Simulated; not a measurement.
# As6V8, a composed functional: a self-consistent calculation at fixed positions

Program: an electronic-structure code (development build), plane waves with its own PAW datasets. The cell is strained, with displaced atoms. It was generated, and needn't be a real material.

## Input

Lengths are in Å, energies in eV and positions fractional. Keys for the starting density, mixing and convergence are left out.

```yaml
crystal:
  lattice:
    - [0.038072, 3.341594, 0.014896]
    - [6.683109, -1.593789, -0.038373]
    - [1.686811, -0.020929, -8.8844]
  atoms:
    - { symbol: As, position: [0.061158, 0.129975, 0.736826] }
    - { symbol: As, position: [0.915598, 0.869742, 0.262453] }
    - { symbol: V, position: [0.993763, 0.996269, 0.000929] }
    - { symbol: As, position: [0.812843, 0.632682, 0.655418] }
    - { symbol: As, position: [0.182653, 0.357776, 0.349067] }
    - { symbol: V, position: [0.004079, 0.002205, 0.500469] }
    - { symbol: V, position: [0.4399, 0.864675, 0.733398] }
    - { symbol: V, position: [0.563963, 0.129547, 0.275111] }
    - { symbol: V, position: [0.210294, 0.449562, 0.825714] }
    - { symbol: V, position: [0.762188, 0.541991, 0.180264] }
    - { symbol: As, position: [0.354927, 0.721082, 0.990507] }
    - { symbol: As, position: [0.645827, 0.284161, 0.009049] }
    - { symbol: V, position: [0.652437, 0.309785, 0.559689] }
    - { symbol: V, position: [0.34173, 0.685605, 0.445277] }
kpoints:
  mp_grid: { grid: [6, 3, 2], shift: [0.5, 0.5, 0.0] }
magnetization:
  spin_polarized: false
scf:
  occupations: { method: fermi_dirac }
  lower_state_search: "off"
hamiltonian:
  pseudopotentials: { kind: paw }
  xc: { exchange: pbe, correlation: lda }
basis:
  ecutwfc: 420
```

## Result

- Free energy: -52852.8053 eV per cell, -3775.2004 eV per atom (its zero depends on the PAW datasets)
- Energy extrapolated to zero smearing: -52852.5983 eV per cell
- Valence electrons: 194
- k-points at the start of the run: 18
- Spin: not polarised

Electrons near each atom are the smooth valence density's integral over a sphere (radii in Å: As 1.40, V 1.40). The spheres may overlap, only waves up to 11 Å⁻¹ are summed, and the values aren't ionic charges.

| Atom | Electrons |
|---|---|
| As 1 | 14.81 |
| As 2 | 14.78 |
| V 3 | 12.54 |
| As 4 | 14.78 |
| As 5 | 14.81 |
| V 6 | 12.63 |
| V 7 | 12.68 |
| V 8 | 12.71 |
| V 9 | 12.58 |
| V 10 | 12.53 |
| As 11 | 14.56 |
| As 12 | 14.53 |
| V 13 | 12.50 |
| V 14 | 12.44 |

Long-wave Fourier components of the smooth valence density, as its integral over the cell times exp(-iG·r), in electrons:

| h k l | d, Å | Re | Im |
|---|---|---|---|
| 0 0 1 | 8.876 | -5.48 | 0.47 |
| 0 1 0 | 6.577 | 3.50 | -0.75 |
| 0 1 1 | 5.846 | -2.60 | 0.56 |
| 0 1 -1 | 4.859 | 1.70 | 1.62 |
| 0 0 2 | 4.438 | -4.65 | 1.10 |
| 0 1 2 | 4.056 | 5.36 | 0.41 |
| 0 1 -2 | 3.391 | -9.12 | -0.71 |
| 0 2 1 | 3.296 | 9.15 | 2.10 |
| 0 2 0 | 3.289 | -6.04 | 1.00 |
| 1 0 0 | 3.257 | 8.62 | 1.95 |
| 1 -1 0 | 3.220 | 9.19 | 1.71 |
| 1 0 1 | 3.096 | 4.81 | 1.91 |
| 1 -1 -1 | 3.082 | 2.18 | 1.87 |
| 1 0 -1 | 3.020 | -17.2 | -0.87 |

This state isn't known to be the ground state.
